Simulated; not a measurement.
# Ge3Cu3Yb3, PBE +U: a self-consistent calculation at fixed positions

Program: an electronic-structure code (development build), plane waves with its own PAW datasets. The cell is a known structure type with other elements put in, at an estimated volume. It was generated, and needn't be a real material.

## Input

Lengths are in Å, energies in eV and positions fractional. Keys for the starting density, mixing and convergence are left out.

```yaml
crystal:
  lattice:
    - [3.3995699, 5.88822759, 0.0]
    - [-3.3995699, 5.88822759, 0.0]
    - [0.0, 0.0, 4.01502877]
  atoms:
    - { symbol: Ge, position: [0.0, 0.0, 0.0] }
    - { symbol: Cu, position: [0.24925, 0.75075, 0.5] }
    - { symbol: Cu, position: [0.75075, 0.0, 0.5] }
    - { symbol: Cu, position: [0.0, 0.24925, 0.5] }
    - { symbol: Yb, position: [0.58268, 0.41732, 0.0] }
    - { symbol: Yb, position: [0.41732, 0.0, 0.0] }
    - { symbol: Yb, position: [0.0, 0.58268, 0.0] }
    - { symbol: Ge, position: [0.3333, 0.3334, 0.5] }
    - { symbol: Ge, position: [0.6667, 0.6666, 0.5] }
kpoints:
  mp_grid: { grid: [3, 3, 5], shift: [0.0, 0.0, 0.0] }
magnetization:
  spin_polarized: true
scf:
  occupations: { method: fermi_dirac, width: 0.0102 }
hamiltonian:
  pseudopotentials: { kind: paw }
  xc: pbe
  hubbard:
    projectors: all-electron-ortho-atomic
    sites:
      - { species: Cu, l: d, u: 3.84, j: 0.54 }
      - { species: Yb, l: f, u: 4.56, j: 0.58 }
basis:
  ecutwfc: 420
```

## Result

- Free energy: -74146.6586 eV per cell, -8238.5176 eV per atom (its zero depends on the PAW datasets)
- Energy extrapolated to zero smearing: -74146.6580 eV per cell
- Valence electrons: 171
- k-points at the start of the run: 12
- Spin: collinear, with every site's spin moment under 0.01 μB

Electrons near each atom are the smooth valence density's integral over a sphere (radii in Å: Ge 1.40, Cu 1.40, Yb 1.40). The spheres may overlap, only waves up to 11 Å⁻¹ are summed, and the values aren't ionic charges.

| Atom | Electrons |
|---|---|
| Ge 1 | 13.10 |
| Cu 2 | 18.60 |
| Cu 3 | 18.60 |
| Cu 4 | 18.60 |
| Yb 5 | 22.22 |
| Yb 6 | 22.22 |
| Yb 7 | 22.22 |
| Ge 8 | 13.22 |
| Ge 9 | 13.22 |

Long-wave Fourier components of the smooth valence density, as the integral over the cell of the density times exp(-iG·r), in electrons:

| h k l | d, Å | Re | Im |
|---|---|---|---|
| 0 1 0 | 5.888 | 1.99 | 0.00 |
| 1 1 0 | 5.888 | 2.00 | 0.00 |
| 1 0 0 | 5.888 | 2.00 | 0.00 |
| 0 0 1 | 4.015 | -2.83 | 0.00 |
| 1 2 0 | 3.400 | -5.73 | -2.16 |
| 1 -1 0 | 3.400 | -5.73 | -2.16 |
| 2 1 0 | 3.400 | -5.73 | 2.16 |
| 0 1 1 | 3.317 | -7.73 | 0.00 |
| 0 1 -1 | 3.317 | -7.73 | 0.00 |
| 1 0 1 | 3.317 | -7.74 | 0.00 |
| 1 0 -1 | 3.317 | -7.74 | 0.00 |
| 1 1 1 | 3.317 | -7.74 | 0.00 |
| 1 1 -1 | 3.317 | -7.74 | 0.00 |
| 0 2 0 | 2.944 | 18.3 | 0.00 |

This state isn't known to be the ground state.
